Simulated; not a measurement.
# F6CrHg, r2SCAN +U: a self-consistent calculation at fixed positions

Program: an electronic-structure code (development build), plane waves with its own PAW datasets. The cell is strained, with displaced atoms. It was generated, and needn't be a real material.

## Input

Lengths are in Å, energies in eV and positions fractional. Keys for the starting density, mixing and convergence are left out.

```yaml
crystal:
  lattice:
    - [5.140439, -0.054463, 0.018767]
    - [-2.617386, 4.457237, 0.026198]
    - [0.048846, -2.915236, 4.777578]
  atoms:
    - { symbol: F, position: [0.281349, 0.877571, 0.81527] }
    - { symbol: F, position: [0.935472, 0.151808, 0.78632] }
    - { symbol: F, position: [0.59134, 0.565788, 0.798865] }
    - { symbol: F, position: [0.787331, 0.200246, 0.198488] }
    - { symbol: F, position: [0.144489, 0.894682, 0.242961] }
    - { symbol: F, position: [0.396614, 0.4745, 0.228386] }
    - { symbol: Cr, position: [0.001647, 0.027599, 0.006357] }
    - { symbol: Hg, position: [0.517694, 0.022966, 0.505765] }
kpoints:
  mp_grid: { grid: [4, 5, 4], shift: [0.0, 0.5, 0.5] }
magnetization:
  spin_polarized: true
scf:
  occupations: { method: fermi_dirac }
hamiltonian:
  pseudopotentials: { kind: paw }
  xc: r2scan
  hubbard: { projectors: atomic, sites: [{ species: Cr, l: d, u_eff: 1.32 }] }
basis:
  ecutwfc: 500
```

## Result

- Free energy: -22067.5919 eV per cell, -2758.4490 eV per atom (its zero depends on the PAW datasets)
- Energy extrapolated to zero smearing: -22067.5779 eV per cell
- Valence electrons: 76
- k-points at the start of the run: 40
- Spin: collinear
- Total spin moment of the cell: about 2.0 μB

Electrons near each atom are the smooth valence density's integral over a sphere (radii in Å: F 0.96, Cr 1.40, Hg 1.40). The spheres may overlap, only waves up to 11 Å⁻¹ are summed, and the values aren't ionic charges. The spin moments are the program's own, from other spheres that don't overlap.

| Atom | Electrons | Spin moment, μB |
|---|---|---|
| F 1 | 6.67 | -0.04 |
| F 2 | 6.76 | -0.01 |
| F 3 | 6.67 | -0.03 |
| F 4 | 6.71 | -0.02 |
| F 5 | 6.73 | -0.02 |
| F 6 | 6.70 | -0.02 |
| Cr 7 | 14.34 | 1.70 |
| Hg 8 | 18.39 | -0.03 |

Eigenvalues of the Hubbard occupation matrices (spin up; spin down):

- Cr 7 3d: 0.47 0.48 0.49 0.96 0.96; 0.20 0.22 0.27 0.41 0.42

Long-wave Fourier components of the smooth valence density, as its integral over the cell times exp(-iG·r), in electrons:

| h k l | d, Å | Re | Im |
|---|---|---|---|
| 0 0 1 | 4.801 | 4.31 | -0.47 |
| 1 -1 0 | 4.286 | -2.21 | 2.68 |
| 1 0 0 | 4.229 | -4.95 | -1.39 |
| 0 1 -1 | 4.214 | 0.53 | -1.83 |
| 1 -1 1 | 3.806 | 22.0 | 3.96 |
| 0 1 0 | 3.800 | 27.3 | -5.09 |
| 1 0 -1 | 3.734 | 26.5 | 0.38 |
| 1 -1 -1 | 2.810 | 21.2 | 1.57 |
| 1 0 1 | 2.808 | 17.2 | -2.61 |
| 0 1 -2 | 2.772 | 23.4 | -1.87 |
| 1 -2 1 | 2.584 | 0.77 | 2.29 |
| 2 -1 0 | 2.570 | 2.82 | 2.09 |
| 1 1 -1 | 2.537 | 10.6 | -2.80 |
| 0 1 1 | 2.433 | -5.08 | 0.99 |

This state isn't known to be the ground state.
